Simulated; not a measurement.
# Ho4Sb4, PBE: a self-consistent calculation at fixed positions

Program: an electronic-structure code (development build), plane waves with its own PAW datasets. The cell is strained, with displaced atoms. It was generated, and needn't be a real material.

## Input

Lengths are in Å, energies in eV and positions fractional. Keys for the starting density, mixing and convergence are left out.

```yaml
crystal:
  lattice:
    - [-3.060195, 5.768548, 3.062728]
    - [2.996468, -2.951031, 6.195243]
    - [3.106352, 2.938065, -0.061425]
  atoms:
    - { symbol: Ho, position: [0.999875, 0.985832, 0.994772] }
    - { symbol: Ho, position: [0.991931, 0.502585, 0.569394] }
    - { symbol: Ho, position: [0.508549, 0.775991, 0.726874] }
    - { symbol: Ho, position: [0.505898, 0.277502, 0.274986] }
    - { symbol: Sb, position: [0.220382, 0.371668, 0.898178] }
    - { symbol: Sb, position: [0.224563, 0.889731, 0.377169] }
    - { symbol: Sb, position: [0.757865, 0.121228, 0.605749] }
    - { symbol: Sb, position: [0.728613, 0.640166, 0.156] }
kpoints:
  mp_grid: { grid: [3, 3, 4], shift: [0.0, 0.0, 0.5] }
magnetization:
  spin_polarized: false
scf:
  occupations: { method: fermi_dirac }
  lower_state_search: "off"
hamiltonian:
  pseudopotentials: { kind: paw }
  xc: pbe
basis:
  ecutwfc: 420
```

## Result

- Free energy: -71212.2728 eV per cell, -8901.5341 eV per atom (its zero depends on the PAW datasets)
- Energy extrapolated to zero smearing: -71210.9298 eV per cell
- Valence electrons: 144
- k-points at the start of the run: 18
- Spin: not polarised

Electrons near each atom are the smooth valence density's integral over a sphere (radii in Å: Ho 1.40, Sb 1.40). The spheres may overlap, only waves up to 11 Å⁻¹ are summed, and the values aren't ionic charges.

| Atom | Electrons |
|---|---|
| Ho 1 | 19.10 |
| Ho 2 | 19.02 |
| Ho 3 | 18.99 |
| Ho 4 | 18.95 |
| Sb 5 | 13.33 |
| Sb 6 | 13.34 |
| Sb 7 | 13.33 |
| Sb 8 | 13.38 |

Long-wave Fourier components of the smooth valence density, as its integral over the cell times exp(-iG·r), in electrons:

| h k l | d, Å | Re | Im |
|---|---|---|---|
| 0 1 0 | 7.415 | 2.00 | 2.03 |
| 1 0 0 | 6.942 | 3.53 | 2.96 |
| 1 -1 0 | 5.462 | 3.85 | -0.42 |
| 1 1 0 | 4.748 | -0.64 | -0.92 |
| 0 0 1 | 4.153 | -5.00 | 3.91 |
| 1 0 1 | 4.010 | 6.04 | 4.41 |
| 0 2 0 | 3.707 | 1.52 | 12.4 |
| 0 1 1 | 3.688 | -1.72 | 0.02 |
| 1 -1 1 | 3.589 | -2.32 | -10.1 |
| 0 1 -1 | 3.561 | 17.7 | 1.27 |
| 1 -2 0 | 3.478 | 19.1 | 0.04 |
| 2 0 0 | 3.471 | 20.8 | -9.67 |
| 1 1 1 | 3.468 | 17.3 | -11.0 |
| 2 -1 0 | 3.327 | -4.50 | -0.66 |

This state isn't known to be the ground state.
